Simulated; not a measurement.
# Li2Rh2Cl8, PBE: a self-consistent calculation at fixed positions

Program: an electronic-structure code (development build), plane waves with its own PAW datasets. The cell is a known structure type with other elements put in, then strained and with its atoms displaced. It was generated, and needn't be a real material.

## Input

Lengths are in Å, energies in eV and positions fractional. Keys for the starting density, mixing and convergence are left out.

```yaml
crystal:
  lattice:
    - [0.005089, 6.421753, 0.023117]
    - [6.695473, 0.005089, -0.042491]
    - [3.386932, 3.193481, -5.778914]
  atoms:
    - { symbol: Li, position: [0.020519, 0.991756, 0.002815] }
    - { symbol: Li, position: [0.512776, 0.53679, 0.005787] }
    - { symbol: Rh, position: [0.240028, 0.238366, 0.464851] }
    - { symbol: Rh, position: [0.75143, 0.735619, 0.514138] }
    - { symbol: Cl, position: [0.701385, 0.584, 0.232781] }
    - { symbol: Cl, position: [0.522625, 0.040131, 0.260725] }
    - { symbol: Cl, position: [0.013718, 0.229938, 0.266529] }
    - { symbol: Cl, position: [0.201027, 0.71337, 0.283021] }
    - { symbol: Cl, position: [0.809494, 0.313183, 0.73157] }
    - { symbol: Cl, position: [0.993841, 0.808522, 0.692769] }
    - { symbol: Cl, position: [0.476179, 0.980481, 0.743366] }
    - { symbol: Cl, position: [0.303062, 0.493225, 0.707178] }
kpoints:
  mp_grid: { grid: [3, 3, 3], shift: [0.5, 0.0, 0.5] }
magnetization:
  spin_polarized: false
scf:
  occupations: { method: fermi_dirac, width: 0.0102 }
  lower_state_search: "off"
hamiltonian:
  pseudopotentials: { kind: paw }
  xc: pbe
basis:
  ecutwfc: 420
```

## Result

- Free energy: -21853.7811 eV per cell, -1821.1484 eV per atom (its zero depends on the PAW datasets)
- Energy extrapolated to zero smearing: -21853.7785 eV per cell
- Valence electrons: 96
- k-points at the start of the run: 14
- Spin: not polarised

Electrons near each atom are the smooth valence density's integral over a sphere (radii in Å: Li 1.40, Rh 1.40, Cl 1.28). The spheres may overlap, only waves up to 11 Å⁻¹ are summed, and the values aren't ionic charges.

| Atom | Electrons |
|---|---|
| Li 1 | 2.35 |
| Li 2 | 2.45 |
| Rh 3 | 15.68 |
| Rh 4 | 15.63 |
| Cl 5 | 6.10 |
| Cl 6 | 6.07 |
| Cl 7 | 6.09 |
| Cl 8 | 6.08 |
| Cl 9 | 6.06 |
| Cl 10 | 6.08 |
| Cl 11 | 6.08 |
| Cl 12 | 6.07 |

Long-wave Fourier components of the smooth valence density, as its integral over the cell times exp(-iG·r), in electrons:

| h k l | d, Å | Re | Im |
|---|---|---|---|
| 0 1 1 | 5.823 | -3.02 | -1.40 |
| 0 0 1 | 5.769 | -30.2 | -2.49 |
| 0 1 0 | 5.759 | -0.42 | 2.54 |
| 1 0 0 | 5.628 | 1.25 | -0.53 |
| 1 0 1 | 5.594 | -6.76 | 1.74 |
| 1 1 1 | 4.638 | 18.4 | 3.50 |
| 1 -1 0 | 4.631 | 19.4 | -1.16 |
| 1 -1 -1 | 3.636 | -19.4 | 3.72 |
| 1 1 2 | 3.621 | -15.1 | -4.97 |
| 1 1 0 | 3.608 | -19.7 | -3.96 |
| 1 -1 1 | 3.587 | -18.1 | -1.88 |
| 0 1 2 | 3.353 | 7.95 | 3.97 |
| 0 2 1 | 3.348 | 12.1 | 7.42 |
| 0 1 -1 | 3.317 | 3.08 | -0.28 |

This state isn't known to be the ground state.
